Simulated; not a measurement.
# Sr2Cl4O8, r2SCAN: a self-consistent calculation at fixed positions

Program: an electronic-structure code (development build), plane waves with its own PAW datasets. The cell is a slab in vacuum. It was generated, and needn't be a real material.

## Input

Lengths are in Å, energies in eV and positions fractional. Keys for the starting density, mixing and convergence are left out.

```yaml
crystal:
  lattice:
    - [6.881888, 0.0, 0.0]
    - [2.645331, 8.292062, 0.0]
    - [0.0, 0.0, 14.135792]
  atoms:
    - { symbol: Sr, position: [0.381929, 0.527014, 0.148059] }
    - { symbol: Sr, position: [0.38362, 0.039373, 0.141174] }
    - { symbol: Cl, position: [0.959239, 0.386214, 0.232552] }
    - { symbol: Cl, position: [0.802913, 0.656794, 0.05026] }
    - { symbol: Cl, position: [0.811159, 0.165524, 0.047048] }
    - { symbol: Cl, position: [0.937683, 0.880085, 0.231732] }
    - { symbol: O, position: [0.230645, 0.806258, 0.063986] }
    - { symbol: O, position: [0.708366, 0.872558, 0.020845] }
    - { symbol: O, position: [0.674663, 0.529389, 0.028608] }
    - { symbol: O, position: [0.157589, 0.323437, 0.162778] }
    - { symbol: O, position: [0.540719, 0.738037, 0.213034] }
    - { symbol: O, position: [0.092026, 0.705222, 0.272881] }
    - { symbol: O, position: [0.135304, 0.00832, 0.250661] }
    - { symbol: O, position: [0.611416, 0.245131, 0.120965] }
kpoints:
  mp_grid: { grid: [3, 2, 1], shift: [0.5, 0.5, 0.0] }
magnetization:
  spin_polarized: false
scf:
  occupations: { method: fermi_dirac, width: 0.0538 }
  lower_state_search: "off"
hamiltonian:
  pseudopotentials: { kind: paw }
  xc: r2scan
basis:
  ecutwfc: 500
```

## Result

- Free energy: -15973.7468 eV per cell, -1140.9819 eV per atom (its zero depends on the PAW datasets)
- Energy extrapolated to zero smearing: -15973.6132 eV per cell
- Valence electrons: 96
- k-points at the start of the run: 3
- Spin: not polarised

Electrons near each atom are the smooth valence density's integral over a sphere (radii in Å: Sr 1.40, Cl 1.28, O 0.95). The spheres may overlap, only waves up to 11 Å⁻¹ are summed, and the values aren't ionic charges.

| Atom | Electrons |
|---|---|
| Sr 1 | 7.97 |
| Sr 2 | 7.98 |
| Cl 3 | 6.45 |
| Cl 4 | 6.49 |
| Cl 5 | 6.31 |
| Cl 6 | 6.28 |
| O 7 | 5.28 |
| O 8 | 5.39 |
| O 9 | 5.58 |
| O 10 | 5.69 |
| O 11 | 5.30 |
| O 12 | 5.54 |
| O 13 | 5.36 |
| O 14 | 5.62 |

Long-wave Fourier components of the smooth valence density, as its integral over the cell times exp(-iG·r), in electrons:

| h k l | d, Å | Re | Im |
|---|---|---|---|
| 0 0 1 | 14.136 | 51.0 | -63.3 |
| 0 1 0 | 8.292 | 1.23 | 10.3 |
| 0 1 1 | 7.152 | 4.20 | 1.80 |
| 0 1 -1 | 7.152 | -5.82 | 4.49 |
| 0 0 2 | 7.068 | -9.71 | -44.9 |
| 1 0 0 | 6.556 | 2.02 | 1.93 |
| 1 1 0 | 6.128 | 3.42 | -4.70 |
| 1 0 1 | 5.948 | -18.2 | 4.98 |
| 1 0 -1 | 5.948 | 0.56 | 15.9 |
| 1 1 1 | 5.623 | -1.82 | -5.75 |
| 1 1 -1 | 5.623 | 3.48 | -0.62 |
| 0 1 2 | 5.379 | -6.17 | 1.80 |
| 0 1 -2 | 5.379 | 2.71 | -1.29 |
| 1 0 2 | 4.807 | -14.7 | 32.3 |

This state isn't known to be the ground state.
